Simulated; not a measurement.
# Sr2Mo4As4, r2SCANh: a self-consistent calculation at fixed positions

Program: an electronic-structure code (development build), plane waves with its own PAW datasets. The cell is a known structure type with other elements put in, at an estimated volume. It was generated, and needn't be a real material.

## Input

Lengths are in Å, energies in eV and positions fractional. Keys for the starting density, mixing and convergence are left out.

```yaml
crystal:
  lattice:
    - [1.958634, 3.392452, 0.0]
    - [-1.958634, 3.392452, 0.0]
    - [0.0, 0.0, 17.040999]
  atoms:
    - { symbol: Sr, position: [0.0, 0.0, 0.5] }
    - { symbol: Sr, position: [0.0, 0.0, 0.0] }
    - { symbol: Mo, position: [0.6667, 0.6666, 0.32753] }
    - { symbol: Mo, position: [0.3334, 0.3333, 0.82753] }
    - { symbol: Mo, position: [0.6667, 0.6666, 0.17247] }
    - { symbol: Mo, position: [0.3333, 0.3333, 0.67247] }
    - { symbol: As, position: [0.3333, 0.3334, 0.39116] }
    - { symbol: As, position: [0.6666, 0.6667, 0.89116] }
    - { symbol: As, position: [0.3333, 0.3334, 0.10884] }
    - { symbol: As, position: [0.6667, 0.6667, 0.60884] }
kpoints:
  mp_grid: { grid: [3, 3, 1], shift: [0, 0, 0] }
magnetization:
  spin_polarized: false
scf:
  occupations: { method: fermi_dirac }
hamiltonian:
  pseudopotentials: { kind: paw }
  xc: r2scanh
basis:
  ecutwfc: 500
```

## Result

The hybrid ran on the mesh above. Its free energy and density were then corrected to a 5×5×1 mesh, by adding the change that an r2SCAN run showed between the two meshes.

- Free energy: -46434.5234 eV per cell, -4643.4523 eV per atom (its zero depends on the PAW datasets)
- Valence electrons: 136
- k-points at the start of the run: 4
- Spin: not polarised

Electrons near each atom are the smooth valence density's integral over a sphere (radii in Å: Sr 1.40, Mo 1.40, As 1.40). The spheres may overlap, only waves up to 11 Å⁻¹ are summed, and the values aren't ionic charges.

| Atom | Electrons |
|---|---|
| Sr 1 | 8.20 |
| Sr 2 | 8.20 |
| Mo 3 | 12.54 |
| Mo 4 | 12.54 |
| Mo 5 | 12.54 |
| Mo 6 | 12.54 |
| As 7 | 14.49 |
| As 8 | 14.49 |
| As 9 | 14.49 |
| As 10 | 14.49 |

Long-wave Fourier components of the smooth valence density, as its integral over the cell times exp(-iG·r), in electrons:

| h k l | d, Å | Re | Im |
|---|---|---|---|
| 0 0 2 | 8.521 | 0.17 | 0.00 |
| 0 0 4 | 4.260 | -46.4 | 0.00 |
| 0 1 0 | 3.393 | -28.4 | 0.00 |
| 1 0 0 | 3.393 | -28.4 | 0.00 |
| 1 1 0 | 3.393 | -28.4 | 0.00 |
| 0 1 1 | 3.327 | 2.37 | 0.02 |
| 0 1 -1 | 3.327 | -2.37 | -0.02 |
| 1 0 1 | 3.327 | 2.36 | -0.01 |
| 1 0 -1 | 3.327 | -2.38 | 0.01 |
| 1 1 1 | 3.327 | -2.36 | -0.01 |
| 1 1 -1 | 3.327 | 2.38 | 0.01 |
| 0 1 2 | 3.152 | 14.6 | 0.00 |
| 0 1 -2 | 3.152 | 14.6 | 0.00 |
| 1 0 2 | 3.152 | 14.6 | -0.01 |

This state isn't known to be the ground state.
